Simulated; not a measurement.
# TbSi6, a composed functional +U: a self-consistent calculation at fixed positions

Program: an electronic-structure code (development build), plane waves with its own PAW datasets. The cell is a known structure type with other elements put in, at an estimated volume. It was generated, and needn't be a real material.

## Input

Lengths are in Å, energies in eV and positions fractional. Keys for the starting density, mixing and convergence are left out.

```yaml
crystal:
  lattice:
    - [4.93264095, 0.0, 0.0]
    - [0.0, 4.93264095, 0.0]
    - [0.0, 0.0, 4.93264095]
  atoms:
    - { symbol: Tb, position: [0.5, 0.5, 0.5] }
    - { symbol: Si, position: [0.293, 0.0, 0.0] }
    - { symbol: Si, position: [0.0, 0.293, 0.0] }
    - { symbol: Si, position: [0.707, 0.0, 0.0] }
    - { symbol: Si, position: [0.0, 0.707, 0.0] }
    - { symbol: Si, position: [0.0, 0.0, 0.293] }
    - { symbol: Si, position: [0.0, 0.0, 0.707] }
kpoints:
  mp_grid: { grid: [4, 4, 4], shift: [0.5, 0.5, 0.5] }
magnetization:
  spin_polarized: false
scf:
  occupations: { method: fermi_dirac, width: 0.1307 }
hamiltonian:
  pseudopotentials: { kind: paw }
  xc: { exchange: { b88: 0.78, slater: 0.22 }, correlation: pbe }
  hubbard:
    projectors: all-electron-ortho-atomic
    sites: [{ species: Tb, l: f, u_eff: 2.22 }]
basis:
  ecutwfc: 420
```

## Result

- Free energy: -13657.4073 eV per cell, -1951.0582 eV per atom (its zero depends on the PAW datasets)
- Energy extrapolated to zero smearing: -13657.2034 eV per cell
- Valence electrons: 43
- k-points at the start of the run: 32 (the crystal's symmetry wasn't imposed)
- Spin: not polarised

Electrons near each atom are the smooth valence density's integral over a sphere (radii in Å: Tb 1.40, Si 1.40). The spheres may overlap, only waves up to 11 Å⁻¹ are summed, and the values aren't ionic charges.

| Atom | Electrons |
|---|---|
| Tb 1 | 16.70 |
| Si 2 | 5.01 |
| Si 3 | 5.01 |
| Si 4 | 5.01 |
| Si 5 | 5.01 |
| Si 6 | 5.01 |
| Si 7 | 5.01 |

Eigenvalues of the Hubbard occupation matrices (for one spin):

- Tb 1 4f: 0.12 0.12 0.12 1.00 1.00 1.00 1.00

Long-wave Fourier components of the smooth valence density, as its integral over the cell times exp(-iG·r), in electrons:

| h k l | d, Å | Re | Im |
|---|---|---|---|
| 0 0 1 | 4.933 | -6.34 | 0.00 |
| 0 1 0 | 4.933 | -6.34 | 0.00 |
| 1 0 0 | 4.933 | -6.34 | 0.00 |
| 0 1 1 | 3.488 | 14.4 | 0.00 |
| 0 1 -1 | 3.488 | 14.4 | 0.00 |
| 1 0 1 | 3.488 | 14.4 | 0.00 |
| 1 0 -1 | 3.488 | 14.4 | 0.00 |
| 1 1 0 | 3.488 | 14.4 | 0.00 |
| 1 -1 0 | 3.488 | 14.4 | 0.00 |
| 1 1 1 | 2.848 | -12.5 | 0.00 |
| 1 1 -1 | 2.848 | -12.5 | 0.00 |
| 1 -1 1 | 2.848 | -12.5 | 0.00 |
| 1 -1 -1 | 2.848 | -12.5 | 0.00 |
| 0 0 2 | 2.466 | 11.4 | 0.00 |

This state isn't known to be the ground state.
